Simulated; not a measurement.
# Cu4Dy2, PBE: a self-consistent calculation at fixed positions

Program: an electronic-structure code (development build), plane waves with its own PAW datasets. The cell is a known structure type with other elements put in, then strained and with its atoms displaced. It was generated, and needn't be a real material.

## Input

Lengths are in Å, energies in eV and positions fractional. Keys for the starting density, mixing and convergence are left out.

```yaml
crystal:
  lattice:
    - [-2.18978, 3.392741, 3.69477]
    - [4.363555, 0.025272, -0.033033]
    - [2.229999, 3.346013, -3.627448]
  atoms:
    - { symbol: Cu, position: [0.224058, 0.173077, 0.884095] }
    - { symbol: Cu, position: [0.608962, 0.152241, 0.289084] }
    - { symbol: Cu, position: [0.79437, 0.848756, 0.10641] }
    - { symbol: Cu, position: [0.391748, 0.845628, 0.717821] }
    - { symbol: Dy, position: [0.792258, 0.548542, 0.721565] }
    - { symbol: Dy, position: [0.221825, 0.472376, 0.287053] }
kpoints:
  mp_grid: { grid: [4, 5, 4], shift: [0.0, 0.0, 0.0] }
magnetization:
  spin_polarized: false
scf:
  occupations: { method: fermi_dirac }
  lower_state_search: "off"
hamiltonian:
  pseudopotentials: { kind: paw }
  xc: pbe
basis:
  ecutwfc: 420
```

## Result

- Free energy: -47705.7735 eV per cell, -7950.9623 eV per atom (its zero depends on the PAW datasets)
- Energy extrapolated to zero smearing: -47704.9925 eV per cell
- Valence electrons: 116
- k-points at the start of the run: 42
- Spin: not polarised

Electrons near each atom are the smooth valence density's integral over a sphere (radii in Å: Cu 1.40, Dy 1.40). The spheres may overlap, only waves up to 11 Å⁻¹ are summed, and the values aren't ionic charges.

| Atom | Electrons |
|---|---|
| Cu 1 | 18.68 |
| Cu 2 | 18.65 |
| Cu 3 | 18.65 |
| Cu 4 | 18.69 |
| Dy 5 | 17.93 |
| Dy 6 | 17.95 |

Long-wave Fourier components of the smooth valence density, as its integral over the cell times exp(-iG·r), in electrons:

| h k l | d, Å | Re | Im |
|---|---|---|---|
| 1 0 0 | 4.997 | -11.9 | -0.70 |
| 0 0 1 | 4.899 | 11.9 | 1.13 |
| 1 -1 -1 | 3.769 | 3.22 | -1.51 |
| 0 1 0 | 3.718 | 6.66 | 0.83 |
| 0 1 1 | 3.682 | -0.29 | -0.64 |
| 1 0 -1 | 3.644 | -2.29 | 0.55 |
| 1 -1 0 | 3.642 | 0.04 | 0.60 |
| 1 0 1 | 3.369 | 21.2 | 0.70 |
| 2 -1 -1 | 2.607 | -23.7 | 1.53 |
| 1 -1 -2 | 2.593 | 24.5 | 1.56 |
| 1 1 0 | 2.587 | -27.1 | 3.55 |
| 0 1 -1 | 2.546 | 23.7 | 0.54 |
| 1 1 1 | 2.522 | 44.0 | -3.10 |
| 0 1 2 | 2.512 | 42.0 | -2.66 |

This state isn't known to be the ground state.
